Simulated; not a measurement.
# Ru2Na2O4, a composed functional: a self-consistent calculation at fixed positions

Program: an electronic-structure code (development build), plane waves with its own PAW datasets. The cell is strained, with displaced atoms. It was generated, and needn't be a real material.

## Input

Lengths are in Å, energies in eV and positions fractional. Keys for the starting density, mixing and convergence are left out.

```yaml
crystal:
  lattice:
    - [4.413327, 2.498591, -0.111401]
    - [-1.488673, 2.529012, 0.002743]
    - [-0.095168, -1.73518, 5.399956]
  atoms:
    - { symbol: Ru, position: [0.23794, 0.760686, 0.502715] }
    - { symbol: Ru, position: [0.747087, 0.256458, 0.507929] }
    - { symbol: Na, position: [0.996434, 0.00774, 0.003145] }
    - { symbol: Na, position: [0.502932, 0.506424, 0.010665] }
    - { symbol: O, position: [0.111196, 0.383591, 0.71932] }
    - { symbol: O, position: [0.629659, 0.866696, 0.727632] }
    - { symbol: O, position: [0.380135, 0.161955, 0.306116] }
    - { symbol: O, position: [0.894137, 0.645377, 0.301224] }
kpoints:
  mp_grid: { grid: [2, 4, 2], shift: [0, 0, 0] }
magnetization:
  spin_polarized: false
scf:
  occupations: { method: fermi_dirac }
hamiltonian:
  pseudopotentials: { kind: paw }
  xc: { preset: r2scan0, exx: 0.113 }
basis:
  ecutwfc: 500
```

## Result

The hybrid ran on the mesh above. Its free energy and density were then corrected to a 4×6×4 mesh, by adding the change that an r2SCAN run showed between the two meshes.

- Free energy: -17029.3502 eV per cell, -2128.6688 eV per atom (its zero depends on the PAW datasets)
- Valence electrons: 74
- k-points at the start of the run: 12
- Spin: not polarised

Electrons near each atom are the smooth valence density's integral over a sphere (radii in Å: Ru 1.40, Na 1.40, O 0.95). The spheres may overlap, only waves up to 11 Å⁻¹ are summed, and the values aren't ionic charges.

| Atom | Electrons |
|---|---|
| Ru 1 | 15.82 |
| Ru 2 | 15.73 |
| Na 3 | 8.69 |
| Na 4 | 8.59 |
| O 5 | 5.82 |
| O 6 | 5.78 |
| O 7 | 5.83 |
| O 8 | 5.85 |

Long-wave Fourier components of the smooth valence density, as the integral over the cell of the density times exp(-iG·r), in electrons:

| h k l | d, Å | Re | Im |
|---|---|---|---|
| 0 0 1 | 5.379 | -16.3 | 0.71 |
| 1 0 0 | 4.973 | 1.48 | 0.45 |
| 1 0 -1 | 4.073 | 0.24 | 0.20 |
| 1 0 1 | 3.338 | -1.82 | 0.97 |
| 0 1 0 | 2.832 | -0.43 | 0.00 |
| 0 1 -1 | 2.830 | 0.29 | -0.13 |
| 0 0 2 | 2.689 | 15.3 | 0.26 |
| 1 0 -2 | 2.589 | -0.65 | -0.24 |
| 1 -1 0 | 2.535 | -3.14 | -1.01 |
| 1 1 -1 | 2.499 | -1.94 | -0.45 |
| 2 0 0 | 2.486 | -1.93 | -1.48 |
| 2 0 -1 | 2.448 | 12.4 | 1.98 |
| 1 -1 1 | 2.422 | 12.6 | 1.36 |
| 1 1 0 | 2.392 | 12.3 | 1.10 |

This state isn't known to be the ground state.
